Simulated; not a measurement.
# Be6Sb6Zr, r2SCAN: a self-consistent calculation at fixed positions

Program: an electronic-structure code (development build), plane waves with its own PAW datasets. The cell is a slab in vacuum. It was generated, and needn't be a real material.

## Input

Lengths are in Å, energies in eV and positions fractional. Keys for the starting density, mixing and convergence are left out.

```yaml
crystal:
  lattice:
    - [5.391647, 0.0, 0.0]
    - [-0.206358, -8.583474, 0.0]
    - [0.0, 0.0, 15.324787]
  atoms:
    - { symbol: Be, position: [0.565646, 0.284813, 0.001839] }
    - { symbol: Be, position: [0.808406, 0.253912, 0.177425] }
    - { symbol: Be, position: [0.034983, 0.258838, 0.014417] }
    - { symbol: Be, position: [0.001919, 0.764444, 0.013676] }
    - { symbol: Be, position: [0.743364, 0.747166, 0.166859] }
    - { symbol: Be, position: [0.525791, 0.73811, 0.032865] }
    - { symbol: Sb, position: [0.865575, 0.500541, 0.279332] }
    - { symbol: Sb, position: [0.810972, 0.520939, 0.098358] }
    - { symbol: Zr, position: [0.261612, 0.480721, 0.154773] }
    - { symbol: Sb, position: [0.241934, 0.189727, 0.176225] }
    - { symbol: Sb, position: [0.336805, 0.836281, 0.169471] }
    - { symbol: Sb, position: [0.797043, 0.014744, 0.285293] }
    - { symbol: Sb, position: [0.782804, 0.001182, 0.085944] }
kpoints:
  mp_grid: { grid: [4, 2, 1], shift: [0.0, 0.5, 0.0] }
magnetization:
  spin_polarized: false
scf:
  occupations: { method: fermi_dirac }
  lower_state_search: "off"
hamiltonian:
  pseudopotentials: { kind: paw }
  xc: r2scan
basis:
  ecutwfc: 500
```

## Result

- Free energy: -43737.6261 eV per cell, -3364.4328 eV per atom (its zero depends on the PAW datasets)
- Energy extrapolated to zero smearing: -43737.5677 eV per cell
- Valence electrons: 114
- k-points at the start of the run: 4
- Spin: not polarised

Electrons near each atom are the smooth valence density's integral over a sphere (radii in Å: Be 1.31, Sb 1.40, Zr 1.40). The spheres may overlap, only waves up to 11 Å⁻¹ are summed, and the values aren't ionic charges.

| Atom | Electrons |
|---|---|
| Be 1 | 1.21 |
| Be 2 | 1.82 |
| Be 3 | 1.33 |
| Be 4 | 1.35 |
| Be 5 | 2.06 |
| Be 6 | 1.56 |
| Sb 7 | 13.11 |
| Sb 8 | 13.45 |
| Zr 9 | 10.19 |
| Sb 10 | 13.27 |
| Sb 11 | 13.15 |
| Sb 12 | 12.96 |
| Sb 13 | 13.14 |

Long-wave Fourier components of the smooth valence density, as its integral over the cell times exp(-iG·r), in electrons:

| h k l | d, Å | Re | Im |
|---|---|---|---|
| 0 0 1 | 15.325 | 48.0 | -84.2 |
| 0 1 0 | 8.584 | 1.11 | -1.77 |
| 0 0 2 | 7.662 | -29.0 | -50.1 |
| 0 1 1 | 7.489 | -2.57 | 0.07 |
| 0 1 -1 | 7.489 | 1.62 | 1.95 |
| 0 1 2 | 5.716 | 0.43 | 4.52 |
| 0 1 -2 | 5.716 | -2.11 | 2.18 |
| 1 0 0 | 5.390 | 13.0 | 15.5 |
| 0 0 3 | 5.108 | -21.0 | -4.18 |
| 1 0 1 | 5.085 | 8.39 | -8.92 |
| 1 0 -1 | 5.085 | -6.88 | 11.3 |
| 1 -1 0 | 4.615 | -4.57 | 7.96 |
| 1 1 0 | 4.516 | -12.0 | -4.08 |
| 1 -1 1 | 4.419 | 6.84 | 7.57 |

This state isn't known to be the ground state.
